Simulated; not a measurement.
# In2Te4K2, HSE06: a self-consistent calculation at fixed positions

Program: an electronic-structure code (development build), plane waves with its own PAW datasets. The cell is strained, with displaced atoms. It was generated, and needn't be a real material.

## Input

Lengths are in Å, energies in eV and positions fractional. Keys for the starting density, mixing and convergence are left out.

```yaml
crystal:
  lattice:
    - [-4.442009, 4.575271, 3.785263]
    - [4.383111, -4.408439, 3.525017]
    - [4.508251, 4.474681, -3.592922]
  atoms:
    - { symbol: In, position: [0.746971, 0.267637, 0.500017] }
    - { symbol: In, position: [0.238823, 0.735562, 0.49121] }
    - { symbol: Te, position: [0.694676, 0.207283, 0.876366] }
    - { symbol: Te, position: [0.187458, 0.343799, 0.504188] }
    - { symbol: Te, position: [0.30688, 0.800168, 0.089431] }
    - { symbol: Te, position: [0.803583, 0.669757, 0.52252] }
    - { symbol: K, position: [0.241499, 0.231883, 0.018773] }
    - { symbol: K, position: [0.754227, 0.718591, 0.999617] }
kpoints:
  mp_grid: { grid: [2, 2, 2], shift: [0, 0, 0] }
magnetization:
  spin_polarized: false
scf:
  occupations: { method: methfessel_paxton, width: 0.1728 }
hamiltonian:
  pseudopotentials: { kind: paw }
  xc: hse06
basis:
  ecutwfc: 420
```

## Result

The hybrid ran on the mesh above. Its free energy and density were then corrected to a 3×3×3 mesh, by adding the change that a PBE run showed between the two meshes.

- Free energy: -42223.3303 eV per cell, -5277.9163 eV per atom (its zero depends on the PAW datasets)
- Valence electrons: 108
- k-points at the start of the run: 8
- Spin: not polarised

Electrons near each atom are the smooth valence density's integral over a sphere (radii in Å: In 1.40, Te 1.40, K 1.40). The spheres may overlap, only waves up to 11 Å⁻¹ are summed, and the values aren't ionic charges.

| Atom | Electrons |
|---|---|
| In 1 | 11.32 |
| In 2 | 11.27 |
| Te 3 | 14.05 |
| Te 4 | 14.13 |
| Te 5 | 14.02 |
| Te 6 | 14.14 |
| K 7 | 7.82 |
| K 8 | 7.83 |

Long-wave Fourier components of the smooth valence density, as the integral over the cell of the density times exp(-iG·r), in electrons:

| h k l | d, Å | Re | Im |
|---|---|---|---|
| 0 0 1 | 6.388 | -13.2 | 3.22 |
| 1 -1 0 | 6.291 | -18.2 | -2.65 |
| 1 0 0 | 5.809 | 1.42 | 0.36 |
| 1 0 -1 | 5.689 | 1.79 | -1.78 |
| 0 1 0 | 5.599 | -9.01 | 0.35 |
| 0 1 -1 | 5.563 | 7.25 | 1.95 |
| 1 -1 1 | 4.521 | 0.21 | -3.17 |
| 1 -1 -1 | 4.445 | -3.74 | -1.26 |
| 1 1 -1 | 3.652 | 14.4 | -4.26 |
| 1 0 1 | 3.595 | -28.5 | -1.46 |
| 2 -1 0 | 3.583 | 31.6 | 2.06 |
| 2 -1 -1 | 3.535 | -24.5 | -3.42 |
| 0 1 1 | 3.525 | 28.6 | 0.12 |
| 1 0 -2 | 3.510 | 24.0 | -2.62 |

This state isn't known to be the ground state.
